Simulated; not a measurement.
# I2Tm2O2, r2SCAN +U with spin-orbit coupling: a self-consistent calculation at fixed positions

Program: an electronic-structure code (development build), plane waves with its own PAW datasets. The cell matches entry 2310429 of the Crystallography Open Database, at 0.992 times its volume per atom.

## Input

Lengths are in Å, energies in eV and positions fractional. Keys for the starting density, mixing and convergence are left out.

```yaml
crystal:
  lattice:
    - [3.876214, 0.0, 0.0]
    - [0.0, 3.876214, 0.0]
    - [0.0, 0.0, 9.140565]
  atoms:
    - { symbol: I, position: [0.0, 0.5, 0.68] }
    - { symbol: I, position: [0.5, 0.0, 0.32] }
    - { symbol: Tm, position: [0.0, 0.5, 0.125], spin: 2, spin_axis: [1.0, 0.0, 0.0] }
    - { symbol: Tm, position: [0.5, 0.0, 0.875], spin: 2, spin_axis: [1.0, 0.0, 0.0] }
    - { symbol: O, position: [0.0, 0.0, 0.0] }
    - { symbol: O, position: [0.5, 0.5, 0.0] }
kpoints:
  mp_grid: { grid: [5, 5, 2], shift: [0.0, 0.0, 0.0] }
magnetization:
  noncollinear: true
  spin_orbit: true
scf:
  occupations: { method: fermi_dirac, width: 0.0126 }
hamiltonian:
  pseudopotentials: { kind: paw_fr }
  xc: r2scan
  hubbard:
    projectors: all-electron-ortho-atomic
    sites: [{ species: Tm, l: f, u_eff: 6.36 }]
basis:
  ecutwfc: 500
```

## Result

- Free energy: -41980.3915 eV per cell, -6996.7319 eV per atom (its zero depends on the PAW datasets)
- Energy extrapolated to zero smearing: -41980.3915 eV per cell
- Valence electrons: 92
- k-points at the start of the run: 50 (the crystal's symmetry wasn't imposed)
- Spin: spinor wavefunctions
- Total spin moment of the cell: about (3.9, 0.0, 0.0) μB

Electrons near each atom are the smooth valence density's integral over a sphere (radii in Å: I 1.40, Tm 1.40, O 0.95). The spheres may overlap, only waves up to 11 Å⁻¹ are summed, and the values aren't ionic charges. The spin moments are the program's own, under a smooth weight round each atom that overlaps its neighbours', so an atom can show some of a neighbour's spin and they needn't add up to the total.

| Atom | Electrons | Spin moment (x, y, z), μB |
|---|---|---|
| I 1 | 15.17 | 0.00, 0.00, 0.00 |
| I 2 | 15.17 | 0.00, 0.00, 0.00 |
| Tm 3 | 20.78 | 1.89, 0.00, 0.00 |
| Tm 4 | 20.78 | 1.89, 0.00, 0.00 |
| O 5 | 5.78 | 0.05, 0.00, 0.00 |
| O 6 | 5.78 | 0.05, 0.00, 0.00 |

Eigenvalues of the Hubbard occupation matrices (spin and orbital together):

- Tm 3 4f: 0.01 0.01 1.00 1.00 1.00 1.00 1.00 1.00 1.00 1.00 1.00 1.00 1.00 1.00
- Tm 4 4f: 0.01 0.01 1.00 1.00 1.00 1.00 1.00 1.00 1.00 1.00 1.00 1.00 1.00 1.00

Long-wave Fourier components of the smooth valence density, as its integral over the cell times exp(-iG·r), in electrons:

| h k l | d, Å | Re | Im |
|---|---|---|---|
| 0 0 1 | 9.141 | 28.8 | 0.00 |
| 0 0 2 | 4.570 | -5.98 | 0.00 |
| 0 1 1 | 3.569 | 0.00 | 2.98 |
| 0 1 -1 | 3.569 | 0.00 | -2.97 |
| 1 0 1 | 3.569 | 0.00 | -2.97 |
| 1 0 -1 | 3.569 | 0.00 | 2.97 |
| 0 0 3 | 3.047 | 6.83 | 0.00 |
| 0 1 2 | 2.956 | 0.00 | 46.3 |
| 0 1 -2 | 2.956 | 0.00 | -46.3 |
| 1 0 2 | 2.956 | 0.00 | -46.3 |
| 1 0 -2 | 2.956 | 0.00 | 46.3 |
| 1 1 0 | 2.741 | -39.4 | 0.00 |
| 1 -1 0 | 2.741 | -39.4 | 0.00 |
| 1 1 1 | 2.625 | -4.36 | 0.00 |

This state isn't known to be the ground state. An open f shell has many self-consistent states, and a run often ends in a higher one.
